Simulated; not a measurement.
# Gd2Ru4Si2C2, r2SCAN: a self-consistent calculation at fixed positions

Program: an electronic-structure code (development build), plane waves with its own PAW datasets. The cell is a slab in vacuum. It was generated, and needn't be a real material.

## Input

Lengths are in Å, energies in eV and positions fractional. Keys for the starting density, mixing and convergence are left out.

```yaml
crystal:
  lattice:
    - [6.004172, 0.0, 0.0]
    - [0.023993, 7.032049, 0.0]
    - [0.0, 0.0, 20.02472585]
  atoms:
    - { symbol: Gd, position: [0.818244, 0.742562, 0.47677559] }
    - { symbol: Gd, position: [0.006992, 0.223188, 0.47980227] }
    - { symbol: Ru, position: [0.525684, 0.462447, 0.53831641] }
    - { symbol: Ru, position: [0.30671, 0.948851, 0.4247612] }
    - { symbol: Ru, position: [0.288626, 0.567072, 0.42447523] }
    - { symbol: Ru, position: [0.478472, 0.050749, 0.53834863] }
    - { symbol: Si, position: [0.317622, 0.751357, 0.53611411] }
    - { symbol: Si, position: [0.499836, 0.238872, 0.44068284] }
    - { symbol: C, position: [0.786695, 0.97988, 0.57552478] }
    - { symbol: C, position: [0.808801, 0.490278, 0.57459521] }
kpoints:
  mp_grid: { grid: [3, 3, 1], shift: [0.0, 0.0, 0.0] }
magnetization:
  spin_polarized: false
scf:
  occupations: { method: fermi_dirac }
hamiltonian:
  pseudopotentials: { kind: paw }
  xc: r2scan
efield:
  axis: 3
  dipole_correction: true
  amplitude: -0.285
basis:
  ecutwfc: 500
```

## Result

- Free energy: -44010.0359 eV per cell, -4401.0036 eV per atom (its zero depends on the PAW datasets)
- Energy extrapolated to zero smearing: -44009.7999 eV per cell
- Valence electrons: 116
- k-points at the start of the run: 5
- Spin: not polarised

Electrons near each atom are the smooth valence density's integral over a sphere (radii in Å: Gd 1.40, Ru 1.40, Si 1.40, C 1.06). The spheres may overlap, only waves up to 11 Å⁻¹ are summed, and the values aren't ionic charges.

| Atom | Electrons |
|---|---|
| Gd 1 | 15.79 |
| Gd 2 | 15.78 |
| Ru 3 | 15.40 |
| Ru 4 | 15.11 |
| Ru 5 | 14.94 |
| Ru 6 | 15.30 |
| Si 7 | 3.46 |
| Si 8 | 3.55 |
| C 9 | 3.30 |
| C 10 | 3.51 |

Long-wave Fourier components of the smooth valence density, as the integral over the cell of the density times exp(-iG·r), in electrons:

| h k l | d, Å | Re | Im |
|---|---|---|---|
| 0 0 1 | 20.025 | -108 | -8.45 |
| 0 0 2 | 10.012 | 87.5 | 14.2 |
| 0 1 0 | 7.032 | 2.34 | 3.00 |
| 0 0 3 | 6.675 | -59.5 | -15.7 |
| 0 1 1 | 6.635 | 2.67 | -2.76 |
| 0 1 -1 | 6.635 | -7.13 | -1.55 |
| 1 0 0 | 6.004 | -16.4 | -9.04 |
| 0 1 2 | 5.755 | -6.81 | 0.99 |
| 0 1 -2 | 5.755 | 10.7 | -1.21 |
| 1 0 1 | 5.751 | 1.98 | 3.09 |
| 1 0 -1 | 5.751 | 27.3 | 10.7 |
| 1 0 2 | 5.149 | 11.5 | 7.01 |
| 1 0 -2 | 5.149 | -31.4 | -9.21 |
| 0 0 4 | 5.006 | 31.1 | 12.9 |

This state isn't known to be the ground state. Spin polarisation was switched off, and a magnetic state may lie much lower.
